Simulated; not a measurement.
# O6PtNa2H5, a composed functional: a self-consistent calculation at fixed positions

Program: an electronic-structure code (development build), plane waves with its own PAW datasets. The cell is a crystal's, with a point defect. It was generated, and needn't be a real material.

## Input

Lengths are in Å, energies in eV and positions fractional. Keys for the starting density, mixing and convergence are left out.

```yaml
crystal:
  lattice:
    - [2.888064, 4.993992, 0.000233]
    - [-2.948049, 5.028625, -0.012174]
    - [0.010118, -0.005622, 4.697837]
  atoms:
    - { symbol: O, position: [0.309722, 0.717059, 0.266814] }
    - { symbol: O, position: [0.991022, 0.299887, 0.23883] }
    - { symbol: O, position: [0.73139, 0.977221, 0.251831] }
    - { symbol: O, position: [0.708316, 0.280963, 0.735136] }
    - { symbol: O, position: [0.025606, 0.691505, 0.749586] }
    - { symbol: O, position: [0.272185, 0.017962, 0.74685] }
    - { symbol: Pt, position: [0.999221, 0.004808, 0.011261] }
    - { symbol: Na, position: [0.335591, 0.338924, 0.986235] }
    - { symbol: Na, position: [0.68149, 0.6531, 0.984028] }
    - { symbol: H, position: [0.360232, 0.799721, 0.386882] }
    - { symbol: H, position: [0.806181, 0.853426, 0.388962] }
    - { symbol: H, position: [0.658419, 0.180487, 0.601253] }
    - { symbol: H, position: [0.148177, 0.65263, 0.591817] }
    - { symbol: H, position: [0.201206, 0.15622, 0.606969] }
kpoints:
  mp_grid: { grid: [4, 4, 4], shift: [0.0, 0.5, 0.5] }
magnetization:
  spin_polarized: false
scf:
  occupations: { method: fermi_dirac }
  lower_state_search: "off"
hamiltonian:
  pseudopotentials: { kind: paw }
  xc: { exchange: r2scan, correlation: pbe }
total_charge: 1
basis:
  ecutwfc: 500
```

## Result

- Free energy: -19005.3614 eV per cell, -1357.5258 eV per atom (its zero depends on the PAW datasets)
- Energy extrapolated to zero smearing: -19005.2525 eV per cell
- Valence electrons: 76
- k-points at the start of the run: 32
- Spin: not polarised

Electrons near each atom are the smooth valence density's integral over a sphere (radii in Å: O 0.95, Pt 1.40, Na 1.40, H 0.66). The spheres may overlap, only waves up to 11 Å⁻¹ are summed, and the values aren't ionic charges.

| Atom | Electrons |
|---|---|
| O 1 | 5.87 |
| O 2 | 5.43 |
| O 3 | 5.89 |
| O 4 | 5.73 |
| O 5 | 5.80 |
| O 6 | 5.82 |
| Pt 7 | 16.96 |
| Na 8 | 8.39 |
| Na 9 | 8.35 |
| H 10 | 1.32 |
| H 11 | 1.23 |
| H 12 | 0.99 |
| H 13 | 1.04 |
| H 14 | 1.06 |

Long-wave Fourier components of the smooth valence density, as its integral over the cell times exp(-iG·r), in electrons:

| h k l | d, Å | Re | Im |
|---|---|---|---|
| 0 1 0 | 5.069 | 11.8 | 0.10 |
| 1 0 0 | 5.017 | 13.2 | -0.45 |
| 1 1 0 | 5.011 | 12.7 | 0.08 |
| 0 0 1 | 4.698 | 25.7 | 0.86 |
| 0 1 -1 | 3.454 | 0.86 | 0.62 |
| 0 1 1 | 3.437 | 5.87 | -3.26 |
| 1 0 1 | 3.433 | 7.45 | 0.10 |
| 1 1 -1 | 3.431 | 5.12 | 0.38 |
| 1 0 -1 | 3.425 | 3.97 | 1.52 |
| 1 1 1 | 3.423 | 2.37 | -1.97 |
| 1 -1 0 | 2.918 | 11.4 | 0.12 |
| 1 2 0 | 2.914 | 11.5 | -0.69 |
| 2 1 0 | 2.885 | 8.98 | -0.40 |
| 0 2 0 | 2.535 | -2.64 | -1.53 |

This state isn't known to be the ground state.
